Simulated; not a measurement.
# C4SiH12, r2SCAN: a self-consistent calculation at fixed positions

Program: an electronic-structure code (development build), plane waves with its own PAW datasets. The system is an isolated atom, molecule or cluster in a periodic box.

## Input

Lengths are in Å, energies in eV and positions fractional. Keys for the starting density, mixing and convergence are left out.

```yaml
crystal:
  lattice:
    - [14.664197, 0.0, 0.0]
    - [0.0, 13.908785, 0.0]
    - [0.0, 0.0, 12.669214]
  atoms:
    - { symbol: C, position: [0.45095105, 0.390176679, 0.537485932] }
    - { symbol: C, position: [0.55265283, 0.399364622, 0.577922125] }
    - { symbol: C, position: [0.620472971, 0.397602842, 0.487988841] }
    - { symbol: Si, position: [0.411454412, 0.499659112, 0.475880643] }
    - { symbol: C, position: [0.459176262, 0.607909041, 0.543082726] }
    - { symbol: H, position: [0.456535214, 0.333028988, 0.480880611] }
    - { symbol: H, position: [0.412561725, 0.373082854, 0.597457483] }
    - { symbol: H, position: [0.565215458, 0.345062201, 0.634387072] }
    - { symbol: H, position: [0.555662237, 0.467363572, 0.618617115] }
    - { symbol: H, position: [0.607365277, 0.463952282, 0.440353754] }
    - { symbol: H, position: [0.684126695, 0.400197148, 0.515550768] }
    - { symbol: H, position: [0.609774944, 0.33980627, 0.437775594] }
    - { symbol: H, position: [0.443898177, 0.499986537, 0.365612928] }
    - { symbol: H, position: [0.315873305, 0.499492867, 0.472417458] }
    - { symbol: H, position: [0.529766305, 0.606194644, 0.543387395] }
    - { symbol: H, position: [0.439102731, 0.666971012, 0.507966142] }
    - { symbol: H, position: [0.433851573, 0.603318727, 0.623507683] }
kpoints:
  mp_grid: { grid: [1, 1, 1], shift: [0.0, 0.0, 0.0] }
magnetization:
  spin_polarized: false
scf:
  occupations: { method: fermi_dirac, width: 0.0727 }
  lower_state_search: "off"
hamiltonian:
  pseudopotentials: { kind: paw }
  xc: r2scan
basis:
  ecutwfc: 500
```

## Result

- Free energy: -1838.6488 eV per cell, -108.1558 eV per atom (its zero depends on the PAW datasets)
- Energy extrapolated to zero smearing: -1838.6488 eV per cell
- Valence electrons: 32
- k-points at the start of the run: 1
- Spin: not polarised

Electrons near each atom are the smooth valence density's integral over a sphere (radii in Å: C 1.06, Si 1.40, H 0.66). The spheres may overlap, only waves up to 11 Å⁻¹ are summed, and the values aren't ionic charges.

| Atom | Electrons |
|---|---|
| C 1 | 4.71 |
| C 2 | 4.67 |
| C 3 | 4.80 |
| Si 4 | 4.51 |
| C 5 | 4.73 |
| H 6 | 0.90 |
| H 7 | 1.04 |
| H 8 | 0.94 |
| H 9 | 0.91 |
| H 10 | 0.85 |
| H 11 | 1.01 |
| H 12 | 0.95 |
| H 13 | 0.75 |
| H 14 | 0.79 |
| H 15 | 0.94 |
| H 16 | 1.02 |
| H 17 | 0.88 |

Long-wave Fourier components of the smooth valence density, as its integral over the cell times exp(-iG·r), in electrons:

| h k l | d, Å | Re | Im |
|---|---|---|---|
| 1 0 0 | 14.664 | -26.9 | 0.01 |
| 0 1 0 | 13.909 | -25.1 | -6.82 |
| 0 0 1 | 12.669 | -28.6 | 4.14 |
| 1 1 0 | 10.091 | 24.5 | 5.58 |
| 1 -1 0 | 10.091 | 17.3 | -4.89 |
| 1 0 1 | 9.587 | 23.7 | -4.13 |
| 1 0 -1 | 9.587 | 24.1 | 4.06 |
| 0 1 1 | 9.366 | 23.3 | 3.21 |
| 0 1 -1 | 9.366 | 21.5 | 8.90 |
| 1 1 1 | 7.893 | -22.3 | -1.72 |
| 1 1 -1 | 7.893 | -21.3 | -7.99 |
| 1 -1 1 | 7.893 | -14.2 | 6.91 |
| 1 -1 -1 | 7.893 | -16.5 | 1.71 |
| 2 0 0 | 7.332 | 15.3 | 0.73 |

This state isn't known to be the ground state.
